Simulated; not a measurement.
# O4Gd2Na2, a composed functional: a self-consistent calculation at fixed positions

Program: an electronic-structure code (development build), plane waves with its own PAW datasets. The cell matches entry 1533708 of the Crystallography Open Database, at 1.009 times its volume per atom.

## Input

Lengths are in Å, energies in eV and positions fractional. Keys for the starting density, mixing and convergence are left out.

```yaml
crystal:
  lattice:
    - [-2.33736244, 2.33736244, 5.27537693]
    - [2.33736244, -2.33736244, 5.27537693]
    - [2.33736244, 2.33736244, -5.27537693]
  atoms:
    - { symbol: O, position: [0.219, 0.219, 0.0] }
    - { symbol: O, position: [0.969, 0.469, 0.5] }
    - { symbol: O, position: [0.531, 0.031, 0.5] }
    - { symbol: O, position: [0.781, 0.781, 0.0] }
    - { symbol: Gd, position: [0.0, 0.0, 0.0] }
    - { symbol: Gd, position: [0.75, 0.25, 0.5] }
    - { symbol: Na, position: [0.5, 0.5, 0.0] }
    - { symbol: Na, position: [0.25, 0.75, 0.5] }
kpoints:
  mp_grid: { grid: [4, 4, 5], shift: [0.0, 0.0, 0.5] }
magnetization:
  spin_polarized: false
scf:
  occupations: { method: fermi_dirac, width: 0.014 }
  lower_state_search: "off"
hamiltonian:
  pseudopotentials: { kind: paw }
  xc: { exchange: pbe, correlation: lyp }
basis:
  ecutwfc: 420
```

## Result

- Free energy: -23893.5065 eV per cell, -2986.6883 eV per atom (its zero depends on the PAW datasets)
- Energy extrapolated to zero smearing: -23893.4946 eV per cell
- Valence electrons: 78
- k-points at the start of the run: 27
- Spin: not polarised

Electrons near each atom are the smooth valence density's integral over a sphere (radii in Å: O 0.95, Gd 1.40, Na 1.40). The spheres may overlap, only waves up to 11 Å⁻¹ are summed, and the values aren't ionic charges.

| Atom | Electrons |
|---|---|
| O 1 | 5.66 |
| O 2 | 5.66 |
| O 3 | 5.66 |
| O 4 | 5.66 |
| Gd 5 | 15.94 |
| Gd 6 | 15.94 |
| Na 7 | 8.46 |
| Na 8 | 8.46 |

Long-wave Fourier components of the smooth valence density, as its integral over the cell times exp(-iG·r), in electrons:

| h k l | d, Å | Re | Im |
|---|---|---|---|
| 0 1 0 | 4.274 | 7.87 | -7.87 |
| 0 1 -1 | 4.274 | 7.87 | 7.87 |
| 1 0 0 | 4.274 | 7.87 | 7.87 |
| 1 0 -1 | 4.274 | 7.87 | -7.87 |
| 1 2 -2 | 2.810 | -1.42 | 1.42 |
| 1 2 -1 | 2.810 | -1.42 | -1.42 |
| 2 1 -2 | 2.810 | -1.42 | -1.42 |
| 2 1 -1 | 2.810 | -1.42 | 1.42 |
| 0 2 -1 | 2.801 | 16.6 | 0.00 |
| 1 1 0 | 2.801 | 16.6 | 0.00 |
| 1 1 -2 | 2.801 | 16.6 | 0.00 |
| 2 0 -1 | 2.801 | 16.6 | 0.00 |
| 2 2 -2 | 2.638 | 43.3 | 0.00 |
| 1 -1 1 | 2.337 | 43.0 | 0.00 |

A later search on this cell and these settings reached a state 10 meV per atom lower, so the state above isn't the ground state.
